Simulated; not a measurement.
# CaMg2As2, HSE06: a self-consistent calculation at fixed positions

Program: an electronic-structure code (development build), plane waves with its own PAW datasets. The cell is strained, with displaced atoms. It was generated, and needn't be a real material.

## Input

Lengths are in Å, energies in eV and positions fractional. Keys for the starting density, mixing and convergence are left out.

```yaml
crystal:
  lattice:
    - [2.13868, 3.709429, -0.067846]
    - [-2.057704, 3.662677, -0.028507]
    - [-0.064628, -0.091391, 6.999635]
  atoms:
    - { symbol: Ca, position: [0.988481, 0.003241, 0.997895] }
    - { symbol: Mg, position: [0.346971, 0.341373, 0.633149] }
    - { symbol: Mg, position: [0.685813, 0.643017, 0.374279] }
    - { symbol: As, position: [0.330207, 0.344755, 0.255812] }
    - { symbol: As, position: [0.670783, 0.654443, 0.740492] }
kpoints:
  mp_grid: { grid: [3, 3, 2], shift: [0, 0, 0] }
magnetization:
  spin_polarized: false
scf:
  occupations: { method: gaussian, width: 0.0137 }
hamiltonian:
  pseudopotentials: { kind: paw }
  xc: hse06
basis:
  ecutwfc: 420
```

## Result

The hybrid ran on the mesh above. Its free energy and density were then corrected to a 5×5×3 mesh, by adding the change that a PBE run showed between the two meshes.

- Free energy: -15385.3602 eV per cell, -3077.0720 eV per atom (its zero depends on the PAW datasets)
- Valence electrons: 60
- k-points at the start of the run: 10
- Spin: not polarised

Electrons near each atom are the smooth valence density's integral over a sphere (radii in Å: Ca 1.40, Mg 1.40, As 1.40). The spheres may overlap, only waves up to 11 Å⁻¹ are summed, and the values aren't ionic charges.

| Atom | Electrons |
|---|---|
| Ca 1 | 8.40 |
| Mg 2 | 9.19 |
| Mg 3 | 9.18 |
| As 4 | 14.33 |
| As 5 | 14.37 |

Long-wave Fourier components of the smooth valence density, as the integral over the cell of the density times exp(-iG·r), in electrons:

| h k l | d, Å | Re | Im |
|---|---|---|---|
| 0 0 1 | 6.997 | -5.24 | 0.38 |
| 1 1 0 | 3.684 | -10.5 | 0.69 |
| 1 0 0 | 3.680 | -12.0 | 1.27 |
| 0 1 0 | 3.612 | -15.3 | -0.59 |
| 0 0 2 | 3.498 | -16.8 | -0.31 |
| 1 0 -1 | 3.297 | 21.0 | 0.44 |
| 1 1 -1 | 3.295 | 1.27 | 0.04 |
| 1 1 1 | 3.226 | 20.0 | 1.01 |
| 1 0 1 | 3.219 | 1.79 | -1.43 |
| 0 1 1 | 3.213 | 3.44 | 0.08 |
| 0 1 -1 | 3.206 | 21.2 | -0.56 |
| 1 0 -2 | 2.573 | 23.8 | -0.66 |
| 1 1 -2 | 2.570 | 2.95 | -0.02 |
| 0 1 2 | 2.517 | 5.90 | 0.29 |

This state isn't known to be the ground state.
